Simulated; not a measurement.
# S8CuFeCr4, PBE: a self-consistent calculation at fixed positions

Program: an electronic-structure code (development build), plane waves with its own PAW datasets. The cell is strained, with displaced atoms. It was generated, and needn't be a real material.

## Input

Lengths are in Å, energies in eV and positions fractional. Keys for the starting density, mixing and convergence are left out.

```yaml
crystal:
  lattice:
    - [-0.05006, 4.974037, 4.96812]
    - [4.885621, 0.002372, 4.915688]
    - [4.953912, 4.989897, -0.06592]
  atoms:
    - { symbol: S, position: [0.61434, 0.619014, 0.620763] }
    - { symbol: S, position: [0.132659, 0.607693, 0.638724] }
    - { symbol: S, position: [0.631506, 0.609575, 0.147274] }
    - { symbol: S, position: [0.633063, 0.153838, 0.598155] }
    - { symbol: S, position: [0.12729, 0.143572, 0.143533] }
    - { symbol: S, position: [0.604379, 0.136795, 0.127102] }
    - { symbol: S, position: [0.136575, 0.12672, 0.612223] }
    - { symbol: S, position: [0.13117, 0.600059, 0.133436] }
    - { symbol: Cu, position: [0.754263, 0.721845, 0.767101] }
    - { symbol: Fe, position: [0.982005, 0.021159, 0.994407] }
    - { symbol: Cr, position: [0.34031, 0.372625, 0.397107] }
    - { symbol: Cr, position: [0.865537, 0.407249, 0.371995] }
    - { symbol: Cr, position: [0.385164, 0.393149, 0.863964] }
    - { symbol: Cr, position: [0.366412, 0.85341, 0.381313] }
kpoints:
  mp_grid: { grid: [3, 3, 3], shift: [0.5, 0.5, 0.0] }
magnetization:
  spin_polarized: false
scf:
  occupations: { method: fermi_dirac }
  lower_state_search: "off"
hamiltonian:
  pseudopotentials: { kind: paw }
  xc: pbe
basis:
  ecutwfc: 420
```

## Result

- Free energy: -31837.3717 eV per cell, -2274.0980 eV per atom (its zero depends on the PAW datasets)
- Energy extrapolated to zero smearing: -31837.0270 eV per cell
- Valence electrons: 139
- k-points at the start of the run: 14
- Spin: not polarised

Electrons near each atom are the smooth valence density's integral over a sphere (radii in Å: S 1.32, Cu 1.40, Fe 1.40, Cr 1.40). The spheres may overlap, only waves up to 11 Å⁻¹ are summed, and the values aren't ionic charges.

| Atom | Electrons |
|---|---|
| S 1 | 5.54 |
| S 2 | 5.48 |
| S 3 | 5.44 |
| S 4 | 5.31 |
| S 5 | 5.35 |
| S 6 | 5.40 |
| S 7 | 5.46 |
| S 8 | 5.46 |
| Cu 9 | 18.86 |
| Fe 10 | 15.73 |
| Cr 11 | 13.46 |
| Cr 12 | 13.60 |
| Cr 13 | 13.48 |
| Cr 14 | 13.35 |

Long-wave Fourier components of the smooth valence density, as its integral over the cell times exp(-iG·r), in electrons:

| h k l | d, Å | Re | Im |
|---|---|---|---|
| 0 0 1 | 5.793 | -4.78 | 0.81 |
| 1 0 0 | 5.768 | -2.06 | -0.29 |
| 1 1 1 | 5.691 | -2.68 | 3.73 |
| 0 1 0 | 5.687 | -12.4 | -0.78 |
| 1 0 1 | 4.981 | -2.40 | 4.26 |
| 1 1 0 | 4.974 | -3.25 | -3.06 |
| 0 1 1 | 4.944 | -0.42 | -2.63 |
| 1 0 -1 | 3.549 | 27.1 | 7.15 |
| 0 1 -1 | 3.524 | 27.2 | 2.12 |
| 1 1 2 | 3.515 | 27.9 | 1.83 |
| 2 1 1 | 3.515 | 27.9 | -1.42 |
| 1 -1 0 | 3.502 | 27.3 | 0.47 |
| 1 2 1 | 3.465 | 27.2 | -6.79 |
| 1 1 -1 | 3.021 | 24.1 | 22.8 |

This state isn't known to be the ground state.
